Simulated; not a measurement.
# CdGe, PBE with spin-orbit coupling: a self-consistent calculation at fixed positions

Program: an electronic-structure code (development build), plane waves with its own PAW datasets. The cell is a known structure type with other elements put in, then strained and with its atoms displaced. It was generated, and needn't be a real material.

## Input

Lengths are in Å, energies in eV and positions fractional. Keys for the starting density, mixing and convergence are left out.

```yaml
crystal:
  lattice:
    - [-0.061664, 2.791274, 2.825716]
    - [2.823278, -0.073361, 2.837412]
    - [2.793427, 2.773121, -0.043511]
  atoms:
    - { symbol: Cd, position: [0.044448, 0.996548, 0.001616] }
    - { symbol: Ge, position: [0.236045, 0.300097, 0.249282] }
kpoints:
  mp_grid: { grid: [5, 5, 6], shift: [0.0, 0.5, 0.5] }
magnetization:
  noncollinear: true
  spin_orbit: true
scf:
  occupations: { method: gaussian, width: 0.0535 }
hamiltonian:
  pseudopotentials: { kind: paw_fr }
  xc: pbe
basis:
  ecutwfc: 420
```

## Result

- Free energy: -12550.4289 eV per cell, -6275.2144 eV per atom (its zero depends on the PAW datasets)
- Energy extrapolated to zero smearing: -12550.4280 eV per cell
- Valence electrons: 34
- k-points at the start of the run: 75
- Spin: spinor wavefunctions, with every site's spin moment under 0.01 μB

Electrons near each atom are the smooth valence density's integral over a sphere (radii in Å: Cd 1.40, Ge 1.40). The spheres may overlap, only waves up to 11 Å⁻¹ are summed, and the values aren't ionic charges.

| Atom | Electrons |
|---|---|
| Cd 1 | 19.12 |
| Ge 2 | 13.12 |

Long-wave Fourier components of the smooth valence density, as its integral over the cell times exp(-iG·r), in electrons:

| h k l | d, Å | Re | Im |
|---|---|---|---|
| 0 1 0 | 3.320 | 11.1 | -9.37 |
| 1 0 0 | 3.302 | 14.6 | -14.1 |
| 0 0 1 | 3.273 | 14.2 | -10.2 |
| 1 1 1 | 3.207 | 15.7 | 6.03 |
| 1 1 0 | 2.853 | 3.40 | -1.19 |
| 0 1 1 | 2.838 | 4.02 | 3.00 |
| 1 0 1 | 2.817 | 3.04 | -4.54 |
| 1 -1 0 | 2.033 | 15.8 | 0.11 |
| 0 1 -1 | 2.025 | 16.3 | -2.00 |
| 1 0 -1 | 2.024 | 16.4 | -1.87 |
| 1 2 1 | 2.000 | 15.1 | -5.94 |
| 2 1 1 | 1.985 | 15.0 | -5.72 |
| 1 1 2 | 1.968 | 15.7 | -4.02 |
| 1 -1 -1 | 1.729 | 4.64 | 3.76 |

This state isn't known to be the ground state.
